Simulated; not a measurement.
# Ta3O8Hg2, a composed functional: a self-consistent calculation at fixed positions

Program: an electronic-structure code (development build), plane waves with its own PAW datasets. The cell is a known structure type with other elements put in, then strained and with its atoms displaced. It was generated, and needn't be a real material.

## Input

Lengths are in Å, energies in eV and positions fractional. Keys for the starting density, mixing and convergence are left out.

```yaml
crystal:
  lattice:
    - [-0.17856, 5.964953, -0.014332]
    - [5.784804, -3.148585, 0.015834]
    - [1.728871, -0.039168, -4.960471]
  atoms:
    - { symbol: Ta, position: [0.262549, 0.007732, 0.998155] }
    - { symbol: Ta, position: [0.745739, 0.003094, 0.00583] }
    - { symbol: O, position: [0.093293, 0.174992, 0.092132] }
    - { symbol: O, position: [0.910838, 0.83009, 0.891818] }
    - { symbol: Ta, position: [0.0081, 0.007276, 0.501956] }
    - { symbol: O, position: [0.336474, 0.184368, 0.595788] }
    - { symbol: O, position: [0.134518, 0.812358, 0.397925] }
    - { symbol: O, position: [0.679683, 0.825351, 0.381216] }
    - { symbol: O, position: [0.863951, 0.185496, 0.59738] }
    - { symbol: Hg, position: [0.718846, 0.444078, 0.345594] }
    - { symbol: Hg, position: [0.282084, 0.553639, 0.663614] }
    - { symbol: O, position: [0.600065, 0.195465, 0.075616] }
    - { symbol: O, position: [0.395029, 0.797587, 0.925924] }
kpoints:
  mp_grid: { grid: [4, 4, 4], shift: [0.0, 0.0, 0.5] }
magnetization:
  spin_polarized: false
scf:
  occupations: { method: cold, width: 0.0601 }
  lower_state_search: "off"
hamiltonian:
  pseudopotentials: { kind: paw }
  xc: { exchange: r2scan, correlation: pbesol }
basis:
  ecutwfc: 500
```

## Result

- Free energy: -62118.1024 eV per cell, -4778.3156 eV per atom (its zero depends on the PAW datasets)
- Energy extrapolated to zero smearing: -62118.1025 eV per cell
- Valence electrons: 127
- k-points at the start of the run: 32
- Spin: not polarised

Electrons near each atom are the smooth valence density's integral over a sphere (radii in Å: Ta 1.40, O 0.95, Hg 1.40). The spheres may overlap, only waves up to 11 Å⁻¹ are summed, and the values aren't ionic charges.

| Atom | Electrons |
|---|---|
| Ta 1 | 12.07 |
| Ta 2 | 12.15 |
| O 3 | 5.98 |
| O 4 | 5.95 |
| Ta 5 | 12.35 |
| O 6 | 5.91 |
| O 7 | 5.81 |
| O 8 | 5.91 |
| O 9 | 5.83 |
| Hg 10 | 18.61 |
| Hg 11 | 18.61 |
| O 12 | 5.88 |
| O 13 | 5.81 |

Long-wave Fourier components of the smooth valence density, as its integral over the cell times exp(-iG·r), in electrons:

| h k l | d, Å | Re | Im |
|---|---|---|---|
| 0 1 0 | 5.374 | 15.5 | -1.42 |
| 1 -1 0 | 5.342 | 6.47 | -0.01 |
| 1 0 0 | 5.088 | 4.54 | -0.43 |
| 0 0 1 | 4.963 | -7.21 | 0.05 |
| 0 1 1 | 4.443 | 18.0 | -0.38 |
| 1 -1 -1 | 3.963 | 16.7 | 0.98 |
| 1 0 1 | 3.874 | 17.7 | -0.24 |
| 1 -1 1 | 3.378 | -29.5 | 1.53 |
| 1 0 -1 | 3.300 | -30.2 | -0.78 |
| 0 1 -1 | 3.166 | 26.0 | 1.25 |
| 1 -2 0 | 3.151 | 20.9 | 0.14 |
| 1 -2 -1 | 3.089 | -30.9 | -0.40 |
| 1 1 0 | 2.995 | 20.1 | 0.43 |
| 2 -1 0 | 2.979 | 19.1 | 0.14 |

This state isn't known to be the ground state.
